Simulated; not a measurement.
# In4S4, r2SCAN: a self-consistent calculation at fixed positions

Program: an electronic-structure code (development build), plane waves with its own PAW datasets. The cell is strained, with displaced atoms. It was generated, and needn't be a real material.

## Input

Lengths are in Å, energies in eV and positions fractional. Keys for the starting density, mixing and convergence are left out.

```yaml
crystal:
  lattice:
    - [3.96673, 0.019644, -0.126973]
    - [0.054752, 10.5931, 0.263634]
    - [-0.187508, 0.094091, 3.934382]
  atoms:
    - { symbol: In, position: [0.082624, 0.11978, 0.996583] }
    - { symbol: In, position: [0.458906, 0.628411, 0.574625] }
    - { symbol: In, position: [0.091737, 0.916336, 0.056761] }
    - { symbol: In, position: [0.537763, 0.41205, 0.522582] }
    - { symbol: S, position: [0.052476, 0.344382, 0.007965] }
    - { symbol: S, position: [0.437939, 0.859374, 0.525602] }
    - { symbol: S, position: [0.019013, 0.637315, 0.967499] }
    - { symbol: S, position: [0.539375, 0.1245, 0.548278] }
kpoints:
  mp_grid: { grid: [5, 2, 5], shift: [0.5, 0.0, 0.5] }
magnetization:
  spin_polarized: false
scf:
  occupations: { method: cold, width: 0.0202 }
  lower_state_search: "off"
hamiltonian:
  pseudopotentials: { kind: paw }
  xc: r2scan
basis:
  ecutwfc: 500
```

## Result

- Free energy: -26070.4194 eV per cell, -3258.8024 eV per atom (its zero depends on the PAW datasets)
- Energy extrapolated to zero smearing: -26070.4194 eV per cell
- Valence electrons: 76
- k-points at the start of the run: 26
- Spin: not polarised

Electrons near each atom are the smooth valence density's integral over a sphere (radii in Å: In 1.40, S 1.32). The spheres may overlap, only waves up to 11 Å⁻¹ are summed, and the values aren't ionic charges.

| Atom | Electrons |
|---|---|
| In 1 | 11.89 |
| In 2 | 11.74 |
| In 3 | 11.89 |
| In 4 | 11.48 |
| S 5 | 5.38 |
| S 6 | 5.54 |
| S 7 | 5.40 |
| S 8 | 5.35 |

Long-wave Fourier components of the smooth valence density, as the integral over the cell of the density times exp(-iG·r), in electrons:

| h k l | d, Å | Re | Im |
|---|---|---|---|
| 0 1 0 | 10.583 | 1.40 | 0.17 |
| 0 2 0 | 5.292 | 6.93 | -2.97 |
| 1 0 0 | 3.956 | -1.91 | -11.9 |
| 0 0 1 | 3.923 | 0.60 | 4.76 |
| 0 1 1 | 3.739 | 16.7 | -9.28 |
| 1 1 0 | 3.722 | 19.7 | -10.3 |
| 1 -1 0 | 3.690 | 13.4 | -3.49 |
| 0 1 -1 | 3.620 | 18.4 | 1.95 |
| 0 3 0 | 3.528 | 2.53 | -0.66 |
| 0 2 1 | 3.228 | 6.38 | -2.78 |
| 1 2 0 | 3.189 | -1.84 | -1.25 |
| 1 -2 0 | 3.148 | 1.19 | -0.40 |
| 0 2 -1 | 3.079 | -6.02 | -0.41 |
| 1 0 -1 | 2.904 | 35.8 | -1.24 |

This state isn't known to be the ground state.
